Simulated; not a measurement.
# TmSi2Ru2, PBE: a self-consistent calculation at fixed positions

Program: an electronic-structure code (development build), plane waves with its own PAW datasets. The cell matches entry 1538177 of the Crystallography Open Database, at 1.011 times its volume per atom.

## Input

Lengths are in Å, energies in eV and positions fractional. Keys for the starting density, mixing and convergence are left out.

```yaml
crystal:
  lattice:
    - [0.0, 4.157338, 0.0]
    - [4.157338, 0.0, 0.0]
    - [2.078669, 2.078669, -4.75133]
  atoms:
    - { symbol: Tm, position: [0.0, 0.0, 0.0] }
    - { symbol: Si, position: [0.375, 0.375, 0.25] }
    - { symbol: Si, position: [0.625, 0.625, 0.75] }
    - { symbol: Ru, position: [0.75, 0.25, 0.5] }
    - { symbol: Ru, position: [0.25, 0.75, 0.5] }
kpoints:
  mp_grid: { grid: [5, 5, 4], shift: [0.0, 0.0, 0.0] }
magnetization:
  spin_polarized: false
scf:
  occupations: { method: fermi_dirac }
  lower_state_search: "off"
hamiltonian:
  pseudopotentials: { kind: paw }
  xc: pbe
basis:
  ecutwfc: 420
```

## Result

- Free energy: -25944.3350 eV per cell, -5188.8670 eV per atom (its zero depends on the PAW datasets)
- Energy extrapolated to zero smearing: -25944.1022 eV per cell
- Valence electrons: 63
- k-points at the start of the run: 33
- Spin: not polarised

Electrons near each atom are the smooth valence density's integral over a sphere (radii in Å: Tm 1.40, Si 1.40, Ru 1.40). The spheres may overlap, only waves up to 11 Å⁻¹ are summed, and the values aren't ionic charges.

| Atom | Electrons |
|---|---|
| Tm 1 | 20.85 |
| Si 2 | 4.03 |
| Si 3 | 4.03 |
| Ru 4 | 15.46 |
| Ru 5 | 15.46 |

Long-wave Fourier components of the smooth valence density, as its integral over the cell times exp(-iG·r), in electrons:

| h k l | d, Å | Re | Im |
|---|---|---|---|
| 0 0 1 | 4.751 | -6.74 | 0.00 |
| 0 1 0 | 3.809 | 15.2 | 0.00 |
| 0 1 1 | 3.809 | 15.2 | 0.00 |
| 1 0 0 | 3.809 | 15.2 | 0.00 |
| 1 0 1 | 3.809 | 15.2 | 0.00 |
| 1 1 1 | 2.940 | -1.36 | 0.00 |
| 1 -1 0 | 2.940 | -1.36 | 0.00 |
| 0 1 2 | 2.520 | 14.9 | 0.00 |
| 0 1 -1 | 2.520 | 14.9 | 0.00 |
| 1 0 2 | 2.520 | 14.9 | 0.00 |
| 1 0 -1 | 2.520 | 14.9 | 0.00 |
| 1 1 0 | 2.500 | 29.9 | 0.00 |
| 1 1 2 | 2.500 | 29.9 | 0.00 |
| 1 -1 1 | 2.500 | 29.9 | 0.00 |

This state isn't known to be the ground state.
